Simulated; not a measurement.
# GeCs2F6Cr, PBE: a self-consistent calculation at fixed positions

Program: an electronic-structure code (development build), plane waves with its own PAW datasets. The cell is a known structure type with other elements put in, at an estimated volume. It was generated, and needn't be a real material.

## Input

Lengths are in Å, energies in eV and positions fractional. Keys for the starting density, mixing and convergence are left out.

```yaml
crystal:
  lattice:
    - [0.0, 4.61449568, 4.61449568]
    - [4.61449568, 0.0, 4.61449568]
    - [4.61449568, 4.61449568, 0.0]
  atoms:
    - { symbol: Ge, position: [0.5, 0.5, 0.5] }
    - { symbol: Cs, position: [0.25, 0.25, 0.25] }
    - { symbol: Cs, position: [0.75, 0.75, 0.75] }
    - { symbol: F, position: [0.782, 0.218, 0.218] }
    - { symbol: F, position: [0.218, 0.782, 0.218] }
    - { symbol: F, position: [0.218, 0.782, 0.782] }
    - { symbol: F, position: [0.782, 0.218, 0.782] }
    - { symbol: F, position: [0.218, 0.218, 0.782] }
    - { symbol: F, position: [0.782, 0.782, 0.218] }
    - { symbol: Cr, position: [0.0, 0.0, 0.0] }
kpoints:
  mp_grid: { grid: [4, 4, 4], shift: [0.0, 0.0, 0.0] }
magnetization:
  spin_polarized: false
scf:
  occupations: { method: fermi_dirac }
hamiltonian:
  pseudopotentials: { kind: paw }
  xc: pbe
basis:
  ecutwfc: 420
```

## Result

- Free energy: -23869.0259 eV per cell, -2386.9026 eV per atom (its zero depends on the PAW datasets)
- Energy extrapolated to zero smearing: -23868.7788 eV per cell
- Valence electrons: 88
- k-points at the start of the run: 8
- Spin: not polarised

Electrons near each atom are the smooth valence density's integral over a sphere (radii in Å: Ge 1.40, Cs 1.40, F 0.96, Cr 1.40). The spheres may overlap, only waves up to 11 Å⁻¹ are summed, and the values aren't ionic charges.

| Atom | Electrons |
|---|---|
| Ge 1 | 12.17 |
| Cs 2 | 6.66 |
| Cs 3 | 6.66 |
| F 4 | 6.67 |
| F 5 | 6.67 |
| F 6 | 6.67 |
| F 7 | 6.67 |
| F 8 | 6.67 |
| F 9 | 6.67 |
| Cr 10 | 13.56 |

Long-wave Fourier components of the smooth valence density, as its integral over the cell times exp(-iG·r), in electrons:

| h k l | d, Å | Re | Im |
|---|---|---|---|
| 0 0 1 | 5.328 | 7.88 | 0.00 |
| 0 1 0 | 5.328 | 7.88 | 0.00 |
| 1 0 0 | 5.328 | 7.88 | 0.00 |
| 1 1 1 | 5.328 | 7.88 | 0.00 |
| 0 1 1 | 4.614 | 25.7 | 0.00 |
| 1 0 1 | 4.614 | 25.7 | 0.00 |
| 1 1 0 | 4.614 | 25.7 | 0.00 |
| 0 1 -1 | 3.263 | 17.0 | 0.00 |
| 1 0 -1 | 3.263 | 17.0 | 0.00 |
| 1 1 2 | 3.263 | 17.0 | 0.00 |
| 1 2 1 | 3.263 | 17.0 | 0.00 |
| 1 -1 0 | 3.263 | 17.0 | 0.00 |
| 2 1 1 | 3.263 | 17.0 | 0.00 |
| 0 1 2 | 2.783 | -2.11 | 0.00 |

This state isn't known to be the ground state.
